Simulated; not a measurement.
# As2Ag2K4, PBE: a self-consistent calculation at fixed positions

Program: an electronic-structure code (development build), plane waves with its own PAW datasets. The cell is a known structure type with other elements put in, at an estimated volume. It was generated, and needn't be a real material.

## Input

Lengths are in Å, energies in eV and positions fractional. Keys for the starting density, mixing and convergence are left out.

```yaml
crystal:
  lattice:
    - [4.958402, 3.887694, 0.0]
    - [4.958402, -3.887694, 0.0]
    - [0.0, 0.0, -6.027088]
  atoms:
    - { symbol: As, position: [0.24794, 0.75206, 0.75] }
    - { symbol: As, position: [0.75206, 0.24794, 0.25] }
    - { symbol: Ag, position: [0.5, 0.5, 0.0] }
    - { symbol: Ag, position: [0.5, 0.5, 0.5] }
    - { symbol: K, position: [0.69043, 0.96835, 0.75] }
    - { symbol: K, position: [0.30957, 0.03165, 0.25] }
    - { symbol: K, position: [0.96835, 0.69043, 0.25] }
    - { symbol: K, position: [0.03165, 0.30957, 0.75] }
kpoints:
  mp_grid: { grid: [3, 3, 3], shift: [0.5, 0.5, 0.0] }
magnetization:
  spin_polarized: false
scf:
  occupations: { method: fermi_dirac, width: 0.0541 }
  lower_state_search: "off"
hamiltonian:
  pseudopotentials: { kind: paw }
  xc: pbe
basis:
  ecutwfc: 420
```

## Result

- Free energy: -31047.6311 eV per cell, -3880.9539 eV per atom (its zero depends on the PAW datasets)
- Energy extrapolated to zero smearing: -31047.6311 eV per cell
- Valence electrons: 104
- k-points at the start of the run: 8
- Spin: not polarised

Electrons near each atom are the smooth valence density's integral over a sphere (radii in Å: As 1.40, Ag 1.40, K 1.40). The spheres may overlap, only waves up to 11 Å⁻¹ are summed, and the values aren't ionic charges.

| Atom | Electrons |
|---|---|
| As 1 | 14.13 |
| As 2 | 14.13 |
| Ag 3 | 18.17 |
| Ag 4 | 18.17 |
| K 5 | 7.85 |
| K 6 | 7.85 |
| K 7 | 7.85 |
| K 8 | 7.85 |

Long-wave Fourier components of the smooth valence density, as the integral over the cell of the density times exp(-iG·r), in electrons:

| h k l | d, Å | Re | Im |
|---|---|---|---|
| 0 1 0 | 6.119 | -24.6 | 0.00 |
| 1 0 0 | 6.119 | -24.6 | 0.00 |
| 1 1 0 | 4.958 | 43.2 | 0.00 |
| 0 1 1 | 4.294 | -15.1 | 0.00 |
| 0 1 -1 | 4.294 | 15.1 | 0.00 |
| 1 0 1 | 4.294 | 15.1 | 0.00 |
| 1 0 -1 | 4.294 | -15.1 | 0.00 |
| 1 -1 0 | 3.888 | 1.53 | 0.00 |
| 1 -1 1 | 3.267 | -20.7 | 0.00 |
| 1 -1 -1 | 3.267 | 20.7 | 0.00 |
| 0 2 0 | 3.059 | 7.20 | 0.00 |
| 2 0 0 | 3.059 | 7.20 | 0.00 |
| 1 2 0 | 3.042 | -38.2 | 0.00 |
| 2 1 0 | 3.042 | -38.2 | 0.00 |

This state isn't known to be the ground state.
